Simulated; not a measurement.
# Ru8Al8, PBE: a self-consistent calculation at fixed positions

Program: an electronic-structure code (development build), plane waves with its own PAW datasets. The cell is strained, with displaced atoms. It was generated, and needn't be a real material.

## Input

Lengths are in Å, energies in eV and positions fractional. Keys for the starting density, mixing and convergence are left out.

```yaml
crystal:
  lattice:
    - [3.052869, -2.764374, -2.966432]
    - [6.470312, 3.153018, -0.024072]
    - [-0.102298, -2.996567, 6.062759]
  atoms:
    - { symbol: Ru, position: [0.763261, 0.370579, 0.136778] }
    - { symbol: Ru, position: [0.017388, 0.758501, 0.249694] }
    - { symbol: Ru, position: [0.740248, 0.872761, 0.632361] }
    - { symbol: Ru, position: [0.492801, 0.015751, 0.007862] }
    - { symbol: Ru, position: [0.27354, 0.116549, 0.372005] }
    - { symbol: Ru, position: [0.017424, 0.240721, 0.754143] }
    - { symbol: Ru, position: [0.497415, 0.50235, 0.503275] }
    - { symbol: Ru, position: [0.252917, 0.635752, 0.883602] }
    - { symbol: Al, position: [0.995357, 0.991205, 0.005445] }
    - { symbol: Al, position: [0.002774, 0.523794, 0.506213] }
    - { symbol: Al, position: [0.50828, 0.762701, 0.266241] }
    - { symbol: Al, position: [0.762043, 0.138577, 0.373228] }
    - { symbol: Al, position: [0.514941, 0.237058, 0.743827] }
    - { symbol: Al, position: [0.239408, 0.372922, 0.111559] }
    - { symbol: Al, position: [0.749248, 0.60107, 0.867118] }
    - { symbol: Al, position: [0.247117, 0.876843, 0.621923] }
kpoints:
  mp_grid: { grid: [4, 3, 3], shift: [0.5, 0.0, 0.0] }
magnetization:
  spin_polarized: false
scf:
  occupations: { method: fermi_dirac }
  lower_state_search: "off"
hamiltonian:
  pseudopotentials: { kind: paw }
  xc: pbe
basis:
  ecutwfc: 420
```

## Result

- Free energy: -51338.1746 eV per cell, -3208.6359 eV per atom (its zero depends on the PAW datasets)
- Energy extrapolated to zero smearing: -51337.9368 eV per cell
- Valence electrons: 152
- k-points at the start of the run: 18
- Spin: not polarised

Electrons near each atom are the smooth valence density's integral over a sphere (radii in Å: Ru 1.40, Al 1.40). The spheres may overlap, only waves up to 11 Å⁻¹ are summed, and the values aren't ionic charges.

| Atom | Electrons |
|---|---|
| Ru 1 | 15.29 |
| Ru 2 | 15.32 |
| Ru 3 | 15.38 |
| Ru 4 | 15.31 |
| Ru 5 | 15.34 |
| Ru 6 | 15.35 |
| Ru 7 | 15.32 |
| Ru 8 | 15.29 |
| Al 9 | 2.65 |
| Al 10 | 2.53 |
| Al 11 | 2.62 |
| Al 12 | 2.59 |
| Al 13 | 2.54 |
| Al 14 | 2.61 |
| Al 15 | 2.53 |
| Al 16 | 2.59 |

Long-wave Fourier components of the smooth valence density, as its integral over the cell times exp(-iG·r), in electrons:

| h k l | d, Å | Re | Im |
|---|---|---|---|
| 0 1 0 | 6.795 | 2.99 | -0.08 |
| 0 0 1 | 6.411 | 0.54 | -1.25 |
| 0 1 -1 | 5.010 | 1.73 | -1.04 |
| 1 0 0 | 4.689 | -1.74 | -3.29 |
| 1 1 0 | 4.434 | 0.31 | -0.58 |
| 0 1 1 | 4.380 | -0.05 | -1.64 |
| 1 1 -1 | 4.353 | 0.01 | 2.08 |
| 1 0 -1 | 4.321 | 3.27 | -1.49 |
| 1 -1 0 | 3.462 | -2.26 | -2.09 |
| 1 0 1 | 3.408 | 2.11 | -1.17 |
| 0 2 0 | 3.398 | -1.22 | -2.50 |
| 1 2 -1 | 3.239 | -2.55 | 2.95 |
| 0 0 2 | 3.206 | -1.72 | -0.88 |
| 1 1 1 | 3.201 | 1.00 | -1.18 |

This state isn't known to be the ground state.
